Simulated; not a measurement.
# Hf2Pd4, r2SCAN: a self-consistent calculation at fixed positions

Program: an electronic-structure code (development build), plane waves with its own PAW datasets. The cell is disordered. It was generated, and needn't be a real material.

## Input

Lengths are in Å, energies in eV and positions fractional. Keys for the starting density, mixing and convergence are left out.

```yaml
crystal:
  lattice:
    - [4.670445, -0.419946, -0.855254]
    - [0.443306, 5.271623, -0.671651]
    - [-0.12961, -0.530114, 4.371327]
  atoms:
    - { symbol: Hf, position: [0.803653, 0.184759, 0.194042] }
    - { symbol: Hf, position: [0.008044, 0.884321, 0.645541] }
    - { symbol: Pd, position: [0.493098, 0.11536, 0.611722] }
    - { symbol: Pd, position: [0.464984, 0.583386, 0.652763] }
    - { symbol: Pd, position: [0.957392, 0.434968, 0.799762] }
    - { symbol: Pd, position: [0.311564, 0.746487, 0.168665] }
kpoints:
  mp_grid: { grid: [4, 4, 4], shift: [0.5, 0.0, 0.5] }
magnetization:
  spin_polarized: false
scf:
  occupations: { method: fermi_dirac, width: 0.0594 }
  lower_state_search: "off"
hamiltonian:
  pseudopotentials: { kind: paw }
  xc: r2scan
basis:
  ecutwfc: 500
```

## Result

- Free energy: -59408.6721 eV per cell, -9901.4453 eV per atom (its zero depends on the PAW datasets)
- Energy extrapolated to zero smearing: -59408.6474 eV per cell
- Valence electrons: 124
- k-points at the start of the run: 32
- Spin: not polarised

Electrons near each atom are the smooth valence density's integral over a sphere (radii in Å: Hf 1.40, Pd 1.40). The spheres may overlap, only waves up to 11 Å⁻¹ are summed, and the values aren't ionic charges.

| Atom | Electrons |
|---|---|
| Hf 1 | 23.99 |
| Hf 2 | 24.15 |
| Pd 3 | 17.75 |
| Pd 4 | 17.68 |
| Pd 5 | 17.73 |
| Pd 6 | 17.70 |

Long-wave Fourier components of the smooth valence density, as its integral over the cell times exp(-iG·r), in electrons:

| h k l | d, Å | Re | Im |
|---|---|---|---|
| 0 1 0 | 5.165 | 9.18 | 1.22 |
| 1 0 0 | 4.671 | 7.92 | 5.40 |
| 0 0 1 | 4.185 | -13.2 | 19.1 |
| 0 1 -1 | 3.736 | -1.15 | 4.04 |
| 1 -1 0 | 3.523 | -25.0 | 6.40 |
| 1 0 -1 | 3.478 | 2.79 | -2.61 |
| 1 1 0 | 3.409 | 37.7 | 4.73 |
| 1 1 -1 | 3.163 | 6.90 | 6.55 |
| 0 1 1 | 2.917 | -18.7 | -14.2 |
| 1 0 1 | 2.849 | 13.6 | 9.39 |
| 1 -1 1 | 2.721 | 2.57 | 34.9 |
| 1 -1 -1 | 2.670 | -37.5 | -5.48 |
| 0 2 0 | 2.583 | -5.75 | -7.81 |
| 0 2 -1 | 2.491 | 5.02 | -29.3 |

This state isn't known to be the ground state.
